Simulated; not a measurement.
# Al2Ge4Zr4, BLYP with spin-orbit coupling: a self-consistent calculation at fixed positions

Program: an electronic-structure code (development build), plane waves with its own PAW datasets. The cell is a known structure type with other elements put in, at an estimated volume. It was generated, and needn't be a real material.

## Input

Lengths are in Å, energies in eV and positions fractional. Keys for the starting density, mixing and convergence are left out.

```yaml
crystal:
  lattice:
    - [0.0, 5.160652, 0.0]
    - [4.597073, -2.580326, 0.0]
    - [1.793312, 0.0, -6.821637]
  atoms:
    - { symbol: Al, position: [0.1636, 0.0, 0.25] }
    - { symbol: Al, position: [0.8364, 0.0, 0.75] }
    - { symbol: Ge, position: [0.268, 0.277, 0.5016] }
    - { symbol: Ge, position: [0.991, 0.723, 0.9984] }
    - { symbol: Ge, position: [0.732, 0.723, 0.4984] }
    - { symbol: Ge, position: [0.009, 0.277, 0.0016] }
    - { symbol: Zr, position: [0.48513, 0.71052, 0.14741] }
    - { symbol: Zr, position: [0.77461, 0.28948, 0.35259] }
    - { symbol: Zr, position: [0.51487, 0.28948, 0.85259] }
    - { symbol: Zr, position: [0.22539, 0.71052, 0.64741] }
kpoints:
  mp_grid: { grid: [4, 4, 3], shift: [0.0, 0.0, 0.0] }
magnetization:
  noncollinear: true
  spin_orbit: true
scf:
  occupations: { method: gaussian, width: 0.1651 }
hamiltonian:
  pseudopotentials: { kind: paw_fr }
  xc: blyp
basis:
  ecutwfc: 420
```

## Result

- Free energy: -35094.3845 eV per cell, -3509.4384 eV per atom (its zero depends on the PAW datasets)
- Energy extrapolated to zero smearing: -35094.3519 eV per cell
- Valence electrons: 110
- k-points at the start of the run: 17
- Spin: spinor wavefunctions, with every site's spin moment under 0.01 μB

Electrons near each atom are the smooth valence density's integral over a sphere (radii in Å: Al 1.40, Ge 1.40, Zr 1.40). The spheres may overlap, only waves up to 11 Å⁻¹ are summed, and the values aren't ionic charges.

| Atom | Electrons |
|---|---|
| Al 1 | 2.59 |
| Al 2 | 2.59 |
| Ge 3 | 13.63 |
| Ge 4 | 13.63 |
| Ge 5 | 13.63 |
| Ge 6 | 13.63 |
| Zr 7 | 10.22 |
| Zr 8 | 10.22 |
| Zr 9 | 10.22 |
| Zr 10 | 10.22 |

Long-wave Fourier components of the smooth valence density, as its integral over the cell times exp(-iG·r), in electrons:

| h k l | d, Å | Re | Im |
|---|---|---|---|
| 1 0 0 | 4.463 | 7.73 | 0.00 |
| 1 -1 0 | 4.463 | 7.73 | 0.00 |
| 0 1 0 | 4.446 | -13.2 | 0.00 |
| 1 0 1 | 3.975 | 23.2 | 0.00 |
| 1 -1 -1 | 3.975 | -23.2 | 0.00 |
| 1 0 -1 | 3.534 | 5.04 | 0.00 |
| 1 -1 1 | 3.534 | -5.04 | 0.00 |
| 0 0 2 | 3.411 | 32.4 | 0.00 |
| 0 1 2 | 3.116 | 16.2 | 0.00 |
| 1 0 2 | 2.894 | 6.92 | 0.00 |
| 1 -1 -2 | 2.894 | 6.92 | 0.00 |
| 1 1 1 | 2.602 | -1.43 | 0.00 |
| 1 -2 -1 | 2.602 | 1.43 | 0.00 |
| 2 -1 0 | 2.580 | -3.43 | 0.00 |

This state isn't known to be the ground state.
